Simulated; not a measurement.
# Fe4Ce2, PBE: a self-consistent calculation at fixed positions

Program: an electronic-structure code (development build), plane waves with its own PAW datasets. The cell is strained, with displaced atoms. It was generated, and needn't be a real material.

## Input

Lengths are in Å, energies in eV and positions fractional. Keys for the starting density, mixing and convergence are left out.

```yaml
crystal:
  lattice:
    - [-0.023051, 3.757686, 3.676139]
    - [3.754606, -0.051869, 3.704957]
    - [3.636108, 3.668006, 0.066629]
  atoms:
    - { symbol: Fe, position: [0.626367, 0.616563, 0.616428] }
    - { symbol: Fe, position: [0.116052, 0.636955, 0.618749] }
    - { symbol: Fe, position: [0.626043, 0.624887, 0.124709] }
    - { symbol: Fe, position: [0.617869, 0.128402, 0.62498] }
    - { symbol: Ce, position: [0.99515, 0.999426, 0.99822] }
    - { symbol: Ce, position: [0.266867, 0.252847, 0.238839] }
kpoints:
  mp_grid: { grid: [4, 4, 4], shift: [0.5, 0.5, 0.0] }
magnetization:
  spin_polarized: true
scf:
  occupations: { method: gaussian, width: 0.0551 }
hamiltonian:
  pseudopotentials: { kind: paw }
  xc: pbe
basis:
  ecutwfc: 420
```

## Result

- Free energy: -31073.4035 eV per cell, -5178.9006 eV per atom (its zero depends on the PAW datasets)
- Energy extrapolated to zero smearing: -31073.3966 eV per cell
- Valence electrons: 88
- k-points at the start of the run: 32
- Spin: collinear
- Total spin moment of the cell: about 5.8 μB

Electrons near each atom are the smooth valence density's integral over a sphere (radii in Å: Fe 1.40, Ce 1.40). The spheres may overlap, only waves up to 11 Å⁻¹ are summed, and the values aren't ionic charges. The spin moments are the program's own, from other spheres that don't overlap.

| Atom | Electrons | Spin moment, μB |
|---|---|---|
| Fe 1 | 15.68 | 2.08 |
| Fe 2 | 15.65 | 2.16 |
| Fe 3 | 15.70 | 2.13 |
| Fe 4 | 15.66 | 2.10 |
| Ce 5 | 9.57 | -0.92 |
| Ce 6 | 9.57 | -0.90 |

Long-wave Fourier components of the smooth valence density, as its integral over the cell times exp(-iG·r), in electrons:

| h k l | d, Å | Re | Im |
|---|---|---|---|
| 0 1 0 | 4.348 | -11.8 | 11.7 |
| 1 0 0 | 4.303 | -12.2 | 12.2 |
| 1 1 1 | 4.270 | -11.9 | -10.9 |
| 0 0 1 | 4.167 | -12.1 | 10.9 |
| 1 0 1 | 3.737 | -0.01 | 0.46 |
| 0 1 1 | 3.704 | 1.15 | -0.16 |
| 1 1 0 | 3.656 | 0.47 | 0.97 |
| 1 -1 0 | 2.682 | 7.40 | -3.07 |
| 1 2 1 | 2.637 | 7.15 | -2.31 |
| 2 1 1 | 2.628 | 6.99 | -1.44 |
| 0 1 -1 | 2.599 | 6.74 | -1.29 |
| 1 1 2 | 2.582 | 6.80 | -0.44 |
| 1 0 -1 | 2.569 | 6.55 | -0.79 |
| 2 0 1 | 2.272 | 14.0 | 17.6 |

This state isn't known to be the ground state. An open f shell has many self-consistent states, and a run often ends in a higher one.
